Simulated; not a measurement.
# Ni2, PBE: a self-consistent calculation at fixed positions

Program: an electronic-structure code (development build), plane waves with its own PAW datasets. The cell is a known structure type with other elements put in, at an estimated volume. It was generated, and needn't be a real material.

## Input

Lengths are in Å, energies in eV and positions fractional. Keys for the starting density, mixing and convergence are left out.

```yaml
crystal:
  lattice:
    - [2.75418617, 0.0, 0.0]
    - [0.0, 2.75418617, 0.0]
    - [0.0, 0.0, 2.75418617]
  atoms:
    - { symbol: Ni, position: [0.0, 0.0, 0.0], spin: 1.57, spin_axis: [0.76042, 0.41047, 0.50326] }
    - { symbol: Ni, position: [0.5, 0.5, 0.5], spin: 1.57, spin_axis: [0.61325, 0.64356, -0.45799] }
kpoints:
  mp_grid: { grid: [6, 6, 6], shift: [0.5, 0.5, 0.5] }
magnetization:
  noncollinear: true
  spin_orbit: false
scf:
  occupations: { method: fermi_dirac }
hamiltonian:
  pseudopotentials: { kind: paw }
  xc: pbe
basis:
  ecutwfc: 420
```

## Result

The moments were held by a constraint that the input above leaves out: spin_locking {"lock_directions": true}.

- Free energy: -11679.2440 eV per cell, -5839.6220 eV per atom (its zero depends on the PAW datasets)
- Energy extrapolated to zero smearing: -11679.1692 eV per cell
- Valence electrons: 36
- k-points at the start of the run: 10
- Spin: spinor wavefunctions, with every site's spin moment under 0.01 μB

Electrons near each atom are the smooth valence density's integral over a sphere (radii in Å: Ni 1.38). The spheres may overlap, only waves up to 11 Å⁻¹ are summed, and the values aren't ionic charges.

| Atom | Electrons |
|---|---|
| Ni 1 | 17.98 |
| Ni 2 | 17.98 |

Long-wave Fourier components of the smooth valence density, as its integral over the cell times exp(-iG·r), in electrons:

| h k l | d, Å | Re | Im |
|---|---|---|---|
| 0 1 1 | 1.948 | 20.4 | 0.00 |
| 0 1 -1 | 1.948 | 20.4 | 0.00 |
| 1 0 1 | 1.948 | 20.4 | 0.00 |
| 1 0 -1 | 1.948 | 20.4 | 0.00 |
| 1 1 0 | 1.948 | 20.4 | 0.00 |
| 1 -1 0 | 1.948 | 20.4 | 0.00 |
| 0 0 2 | 1.377 | 14.0 | 0.00 |
| 0 2 0 | 1.377 | 14.0 | 0.00 |
| 2 0 0 | 1.377 | 14.0 | 0.00 |
| 1 1 2 | 1.124 | 9.94 | 0.00 |
| 1 1 -2 | 1.124 | 9.94 | 0.00 |
| 1 -1 2 | 1.124 | 9.94 | 0.00 |
| 1 -1 -2 | 1.124 | 9.94 | 0.00 |
| 1 2 1 | 1.124 | 9.94 | 0.00 |
